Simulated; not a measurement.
# Bi4Dy2Au2, r2SCAN: a self-consistent calculation at fixed positions

Program: an electronic-structure code (development build), plane waves with its own PAW datasets. The cell is a known structure type with other elements put in, then strained and with its atoms displaced. It was generated, and needn't be a real material.

## Input

Lengths are in Å, energies in eV and positions fractional. Keys for the starting density, mixing and convergence are left out.

```yaml
crystal:
  lattice:
    - [4.537605, -0.002781, -0.078295]
    - [-0.002781, 4.48153, 0.082366]
    - [-0.168115, 0.176859, 9.364444]
  atoms:
    - { symbol: Bi, position: [0.294926, 0.295236, 0.843741] }
    - { symbol: Bi, position: [0.730645, 0.741612, 0.18419] }
    - { symbol: Dy, position: [0.693751, 0.736759, 0.770388] }
    - { symbol: Dy, position: [0.274138, 0.291139, 0.26313] }
    - { symbol: Bi, position: [0.825008, 0.233161, 0.506226] }
    - { symbol: Bi, position: [0.202942, 0.749833, 0.463808] }
    - { symbol: Au, position: [0.733616, 0.281868, 0.009271] }
    - { symbol: Au, position: [0.25518, 0.733107, 0.00211] }
kpoints:
  mp_grid: { grid: [4, 4, 2], shift: [0.5, 0.5, 0.0] }
magnetization:
  spin_polarized: false
scf:
  occupations: { method: gaussian, width: 0.027 }
  lower_state_search: standard
hamiltonian:
  pseudopotentials: { kind: paw }
  xc: r2scan
basis:
  ecutwfc: 500
```

## Result

- Free energy: -97198.7685 eV per cell, -12149.8461 eV per atom (its zero depends on the PAW datasets)
- Energy extrapolated to zero smearing: -97198.7592 eV per cell
- Valence electrons: 138
- k-points at the start of the run: 16
- Spin: not polarised

Electrons near each atom are the smooth valence density's integral over a sphere (radii in Å: Bi 1.40, Dy 1.40, Au 1.40). The spheres may overlap, only waves up to 11 Å⁻¹ are summed, and the values aren't ionic charges.

| Atom | Electrons |
|---|---|
| Bi 1 | 13.26 |
| Bi 2 | 13.09 |
| Dy 3 | 17.92 |
| Dy 4 | 18.00 |
| Bi 5 | 13.03 |
| Bi 6 | 13.09 |
| Au 7 | 18.17 |
| Au 8 | 18.15 |

Long-wave Fourier components of the smooth valence density, as its integral over the cell times exp(-iG·r), in electrons:

| h k l | d, Å | Re | Im |
|---|---|---|---|
| 0 0 1 | 9.355 | 22.7 | -5.14 |
| 0 0 2 | 4.678 | 8.75 | 10.7 |
| 1 0 0 | 4.535 | -6.18 | -1.29 |
| 0 1 0 | 4.479 | -12.5 | 1.12 |
| 1 0 -1 | 4.139 | 1.01 | 6.67 |
| 0 1 1 | 4.100 | -16.9 | 3.18 |
| 1 0 1 | 4.026 | -25.2 | -2.54 |
| 0 1 -1 | 3.983 | 2.59 | 1.28 |
| 1 0 -2 | 3.315 | -5.81 | 0.41 |
| 0 1 2 | 3.297 | 10.1 | -5.89 |
| 1 0 2 | 3.200 | 30.3 | -3.53 |
| 1 -1 0 | 3.187 | 3.35 | 5.76 |
| 1 1 0 | 3.187 | 1.35 | 1.89 |
| 0 1 -2 | 3.177 | -4.19 | -0.77 |

This state isn't known to be the ground state.
